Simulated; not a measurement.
# Co2Au2F10, r2SCAN: a self-consistent calculation at fixed positions

Program: an electronic-structure code (development build), plane waves with its own PAW datasets. The cell is a known structure type with other elements put in, then strained and with its atoms displaced. It was generated, and needn't be a real material.

## Input

Lengths are in Å, energies in eV and positions fractional. Keys for the starting density, mixing and convergence are left out.

```yaml
crystal:
  lattice:
    - [3.529365, 3.58142, -0.039426]
    - [3.608516, -3.656897, -0.045891]
    - [3.315337, -0.039954, -6.910099]
  atoms:
    - { symbol: Co, position: [0.02167, 0.000541, 0.99467] }
    - { symbol: Co, position: [0.000318, 0.018868, 0.506942] }
    - { symbol: Au, position: [0.505468, 0.507276, 0.994483] }
    - { symbol: Au, position: [0.491392, 0.489126, 0.515873] }
    - { symbol: F, position: [0.964492, 0.043442, 0.748599] }
    - { symbol: F, position: [0.052978, 0.956574, 0.248922] }
    - { symbol: F, position: [0.334099, 0.290381, 0.36171] }
    - { symbol: F, position: [0.714716, 0.703563, 0.128563] }
    - { symbol: F, position: [0.699956, 0.722964, 0.615401] }
    - { symbol: F, position: [0.279525, 0.299507, 0.879595] }
    - { symbol: F, position: [0.194247, 0.737301, 0.54457] }
    - { symbol: F, position: [0.275467, 0.807324, 0.935616] }
    - { symbol: F, position: [0.784232, 0.267207, 0.45975] }
    - { symbol: F, position: [0.74181, 0.220115, 0.05671] }
kpoints:
  mp_grid: { grid: [4, 4, 3], shift: [0.0, 0.5, 0.5] }
magnetization:
  spin_polarized: false
scf:
  occupations: { method: fermi_dirac }
  lower_state_search: "off"
hamiltonian:
  pseudopotentials: { kind: paw }
  xc: r2scan
basis:
  ecutwfc: 500
```

## Result

- Free energy: -44678.6852 eV per cell, -3191.3347 eV per atom (its zero depends on the PAW datasets)
- Energy extrapolated to zero smearing: -44678.5774 eV per cell
- Valence electrons: 142
- k-points at the start of the run: 24
- Spin: not polarised

Electrons near each atom are the smooth valence density's integral over a sphere (radii in Å: Co 1.39, Au 1.40, F 0.96). The spheres may overlap, only waves up to 11 Å⁻¹ are summed, and the values aren't ionic charges.

| Atom | Electrons |
|---|---|
| Co 1 | 18.22 |
| Co 2 | 18.07 |
| Au 3 | 17.91 |
| Au 4 | 17.99 |
| F 5 | 6.75 |
| F 6 | 6.70 |
| F 7 | 6.71 |
| F 8 | 6.71 |
| F 9 | 6.74 |
| F 10 | 6.77 |
| F 11 | 6.82 |
| F 12 | 6.88 |
| F 13 | 6.87 |
| F 14 | 6.78 |

Long-wave Fourier components of the smooth valence density, as its integral over the cell times exp(-iG·r), in electrons:

| h k l | d, Å | Re | Im |
|---|---|---|---|
| 0 0 1 | 6.870 | -0.26 | 2.98 |
| 0 1 0 | 4.838 | 6.68 | -2.22 |
| 0 1 1 | 4.785 | -1.08 | 2.17 |
| 1 0 0 | 4.750 | 5.31 | -2.13 |
| 1 0 1 | 4.693 | 1.93 | -1.31 |
| 1 -1 0 | 3.619 | 63.2 | -2.57 |
| 1 1 1 | 3.567 | 0.28 | -2.68 |
| 0 1 -1 | 3.448 | 7.32 | 1.64 |
| 0 0 2 | 3.435 | 57.8 | -2.03 |
| 1 0 -1 | 3.417 | -7.49 | -2.49 |
| 0 1 2 | 3.390 | 10.9 | -0.18 |
| 1 0 2 | 3.355 | 15.6 | -0.38 |
| 1 -1 -1 | 3.203 | 7.67 | -3.69 |
| 1 -1 1 | 3.200 | -6.39 | 0.26 |

This state isn't known to be the ground state.
